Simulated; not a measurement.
# Cd6Lu2, a composed functional: a self-consistent calculation at fixed positions

Program: an electronic-structure code (development build), plane waves with its own PAW datasets. The cell is strained, with displaced atoms. It was generated, and needn't be a real material.

## Input

Lengths are in Å, energies in eV and positions fractional. Keys for the starting density, mixing and convergence are left out.

```yaml
crystal:
  lattice:
    - [3.600664, 5.335238, -0.018134]
    - [3.601058, -5.335505, -0.017803]
    - [0.024014, 0.00015, -4.839235]
  atoms:
    - { symbol: Cd, position: [0.298547, 0.098587, 0.785869] }
    - { symbol: Cd, position: [0.730768, 0.884733, 0.253869] }
    - { symbol: Cd, position: [0.128115, 0.329672, 0.267221] }
    - { symbol: Cd, position: [0.879833, 0.733389, 0.751372] }
    - { symbol: Lu, position: [0.364936, 0.642023, 0.730725] }
    - { symbol: Lu, position: [0.648497, 0.379317, 0.275739] }
    - { symbol: Cd, position: [0.833284, 0.190954, 0.768024] }
    - { symbol: Cd, position: [0.177943, 0.830316, 0.244692] }
kpoints:
  mp_grid: { grid: [3, 3, 4], shift: [0.0, 0.0, 0.0] }
magnetization:
  spin_polarized: false
scf:
  occupations: { method: fermi_dirac, width: 0.0208 }
  lower_state_search: "off"
hamiltonian:
  pseudopotentials: { kind: paw }
  xc: { exchange: rpw86, correlation: pbe }
basis:
  ecutwfc: 420
```

## Result

- Free energy: -79415.9885 eV per cell, -9926.9986 eV per atom (its zero depends on the PAW datasets)
- Energy extrapolated to zero smearing: -79415.9861 eV per cell
- Valence electrons: 170
- k-points at the start of the run: 19
- Spin: not polarised

Electrons near each atom are the smooth valence density's integral over a sphere (radii in Å: Cd 1.40, Lu 1.40). The spheres may overlap, only waves up to 11 Å⁻¹ are summed, and the values aren't ionic charges.

| Atom | Electrons |
|---|---|
| Cd 1 | 18.83 |
| Cd 2 | 18.84 |
| Cd 3 | 18.83 |
| Cd 4 | 18.86 |
| Lu 5 | 22.77 |
| Lu 6 | 22.76 |
| Cd 7 | 18.80 |
| Cd 8 | 18.83 |

Long-wave Fourier components of the smooth valence density, as its integral over the cell times exp(-iG·r), in electrons:

| h k l | d, Å | Re | Im |
|---|---|---|---|
| 0 1 0 | 5.970 | 2.46 | 4.55 |
| 1 0 0 | 5.969 | 6.63 | 0.64 |
| 1 -1 0 | 5.335 | 3.82 | -0.27 |
| 0 0 1 | 4.839 | -1.80 | -0.30 |
| 1 0 1 | 3.774 | 12.9 | -4.50 |
| 0 1 1 | 3.774 | -2.12 | 4.81 |
| 0 1 -1 | 3.744 | 17.8 | -7.80 |
| 1 0 -1 | 3.744 | -8.04 | 0.40 |
| 1 1 0 | 3.601 | 18.1 | -0.40 |
| 1 -1 1 | 3.584 | -8.34 | -4.47 |
| 1 -1 -1 | 3.584 | 7.97 | -2.46 |
| 1 -2 0 | 3.189 | 0.82 | -15.0 |
| 2 -1 0 | 3.189 | 2.61 | 9.89 |
| 0 2 0 | 2.985 | -34.1 | 11.8 |

This state isn't known to be the ground state.
